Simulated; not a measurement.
# Zn4P6Ca4PdCu, a composed functional: a self-consistent calculation at fixed positions

Program: an electronic-structure code (development build), plane waves with its own PAW datasets. The cell is a crystal's, with a point defect. It was generated, and needn't be a real material.

## Input

Lengths are in Å, energies in eV and positions fractional. Keys for the starting density, mixing and convergence are left out.

```yaml
crystal:
  lattice:
    - [2.063778, 3.615283, 0.046592]
    - [-2.07441, 3.621421, -0.02086]
    - [0.357692, 0.078781, 22.038659]
  atoms:
    - { symbol: Zn, position: [0.32324, 0.33574, 0.540347] }
    - { symbol: Zn, position: [0.692988, 0.639923, 0.048987] }
    - { symbol: Zn, position: [0.359676, 0.336, 0.958539] }
    - { symbol: Zn, position: [0.682993, 0.639839, 0.45643] }
    - { symbol: P, position: [0.31119, 0.378106, 0.7499] }
    - { symbol: P, position: [0.635832, 0.659404, 0.253722] }
    - { symbol: Ca, position: [0.00614, 0.006974, 0.662209] }
    - { symbol: Ca, position: [0.997789, 0.028302, 0.155667] }
    - { symbol: Ca, position: [0.990984, 0.98892, 0.843981] }
    - { symbol: Ca, position: [0.020965, 0.018555, 0.340527] }
    - { symbol: P, position: [0.33516, 0.345705, 0.084187] }
    - { symbol: P, position: [0.605278, 0.714477, 0.57444] }
    - { symbol: P, position: [0.346735, 0.33689, 0.42306] }
    - { symbol: P, position: [0.674288, 0.661975, 0.929848] }
    - { symbol: Pd, position: [0.350877, 0.34185, 0.249489] }
    - { symbol: Cu, position: [0.673415, 0.655305, 0.742637] }
kpoints:
  mp_grid: { grid: [5, 5, 1], shift: [0.0, 0.0, 0.0] }
magnetization:
  spin_polarized: false
scf:
  occupations: { method: fermi_dirac }
  lower_state_search: "off"
hamiltonian:
  pseudopotentials: { kind: paw }
  xc:
    exchange: { pbe: { weight: 1.0, kappa: 0.863, mu: 0.2251 } }
    correlation: { pbe: { weight: 1.0, beta: 0.0469 } }
basis:
  ecutwfc: 420
```

## Result

- Free energy: -38786.7038 eV per cell, -2424.1690 eV per atom (its zero depends on the PAW datasets)
- Energy extrapolated to zero smearing: -38786.6665 eV per cell
- Valence electrons: 155
- k-points at the start of the run: 13
- Spin: not polarised

Electrons near each atom are the smooth valence density's integral over a sphere (radii in Å: Zn 1.40, P 1.39, Ca 1.40, Pd 1.40, Cu 1.40). The spheres may overlap, only waves up to 11 Å⁻¹ are summed, and the values aren't ionic charges.

| Atom | Electrons |
|---|---|
| Zn 1 | 11.25 |
| Zn 2 | 11.22 |
| Zn 3 | 11.24 |
| Zn 4 | 11.24 |
| P 5 | 4.59 |
| P 6 | 4.81 |
| Ca 7 | 8.44 |
| Ca 8 | 8.48 |
| Ca 9 | 8.39 |
| Ca 10 | 8.45 |
| P 11 | 4.56 |
| P 12 | 4.55 |
| P 13 | 4.57 |
| P 14 | 4.57 |
| Pd 15 | 17.54 |
| Cu 16 | 18.66 |

Long-wave Fourier components of the smooth valence density, as its integral over the cell times exp(-iG·r), in electrons:

| h k l | d, Å | Re | Im |
|---|---|---|---|
| 0 0 1 | 22.029 | -0.62 | -0.12 |
| 0 0 2 | 11.015 | -10.3 | -2.41 |
| 0 0 3 | 7.343 | 1.63 | -3.41 |
| 0 0 4 | 5.507 | 33.1 | 3.34 |
| 0 0 5 | 4.406 | -8.23 | 2.59 |
| 0 0 6 | 3.672 | -21.6 | -3.36 |
| 1 1 0 | 3.618 | -9.65 | -3.46 |
| 0 1 0 | 3.596 | -19.6 | -0.68 |
| 1 0 0 | 3.586 | -14.9 | 3.29 |
| 1 1 1 | 3.575 | 16.2 | 0.56 |
| 1 1 -1 | 3.566 | -12.4 | 5.38 |
| 0 1 -1 | 3.563 | 17.8 | -0.27 |
| 1 0 1 | 3.558 | -15.4 | 2.71 |
| 0 1 1 | 3.535 | -17.8 | -1.20 |

This state isn't known to be the ground state.
